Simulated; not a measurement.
# Cu2Ag2Se2, PBE: a self-consistent calculation at fixed positions

Program: an electronic-structure code (development build), plane waves with its own PAW datasets. The cell is a known structure type with other elements put in, at an estimated volume. It was generated, and needn't be a real material.

## Input

Lengths are in Å, energies in eV and positions fractional. Keys for the starting density, mixing and convergence are left out.

```yaml
crystal:
  lattice:
    - [2.081457, 3.3932, 0.0]
    - [2.081457, -3.3932, 0.0]
    - [0.0, 0.0, -8.170962]
  atoms:
    - { symbol: Cu, position: [0.4328, 0.5672, 0.7514] }
    - { symbol: Cu, position: [0.5672, 0.4328, 0.2514] }
    - { symbol: Ag, position: [0.995, 0.005, 0.5] }
    - { symbol: Ag, position: [0.005, 0.995, 0.0] }
    - { symbol: Se, position: [0.7859, 0.2141, 0.7516] }
    - { symbol: Se, position: [0.2141, 0.7859, 0.2516] }
kpoints:
  mp_grid: { grid: [5, 5, 3], shift: [0.0, 0.0, 0.5] }
magnetization:
  spin_polarized: false
scf:
  occupations: { method: gaussian, width: 0.0946 }
  lower_state_search: "off"
hamiltonian:
  pseudopotentials: { kind: paw }
  xc: pbe
basis:
  ecutwfc: 420
```

## Result

- Free energy: -39369.7103 eV per cell, -6561.6184 eV per atom (its zero depends on the PAW datasets)
- Energy extrapolated to zero smearing: -39369.7103 eV per cell
- Valence electrons: 108
- k-points at the start of the run: 18
- Spin: not polarised

Electrons near each atom are the smooth valence density's integral over a sphere (radii in Å: Cu 1.40, Ag 1.40, Se 1.40). The spheres may overlap, only waves up to 11 Å⁻¹ are summed, and the values aren't ionic charges.

| Atom | Electrons |
|---|---|
| Cu 1 | 18.69 |
| Cu 2 | 18.69 |
| Ag 3 | 18.05 |
| Ag 4 | 18.05 |
| Se 5 | 15.32 |
| Se 6 | 15.32 |

Long-wave Fourier components of the smooth valence density, as the integral over the cell of the density times exp(-iG·r), in electrons:

| h k l | d, Å | Re | Im |
|---|---|---|---|
| 0 0 2 | 4.085 | -28.0 | 1.08 |
| 0 1 0 | 3.549 | 5.01 | 0.00 |
| 1 0 0 | 3.549 | 5.01 | 0.00 |
| 1 -1 0 | 3.393 | 26.6 | 0.00 |
| 0 1 1 | 3.255 | 9.90 | 0.72 |
| 0 1 -1 | 3.255 | -9.90 | 0.72 |
| 1 0 1 | 3.255 | -9.90 | -0.72 |
| 1 0 -1 | 3.255 | 9.90 | -0.72 |
| 1 -1 1 | 3.134 | -31.9 | -1.34 |
| 1 -1 -1 | 3.134 | 31.9 | -1.34 |
| 0 1 2 | 2.679 | 43.8 | -0.36 |
| 0 1 -2 | 2.679 | 43.8 | 0.36 |
| 1 0 2 | 2.679 | 43.8 | -0.36 |
| 1 0 -2 | 2.679 | 43.8 | 0.36 |

This state isn't known to be the ground state.
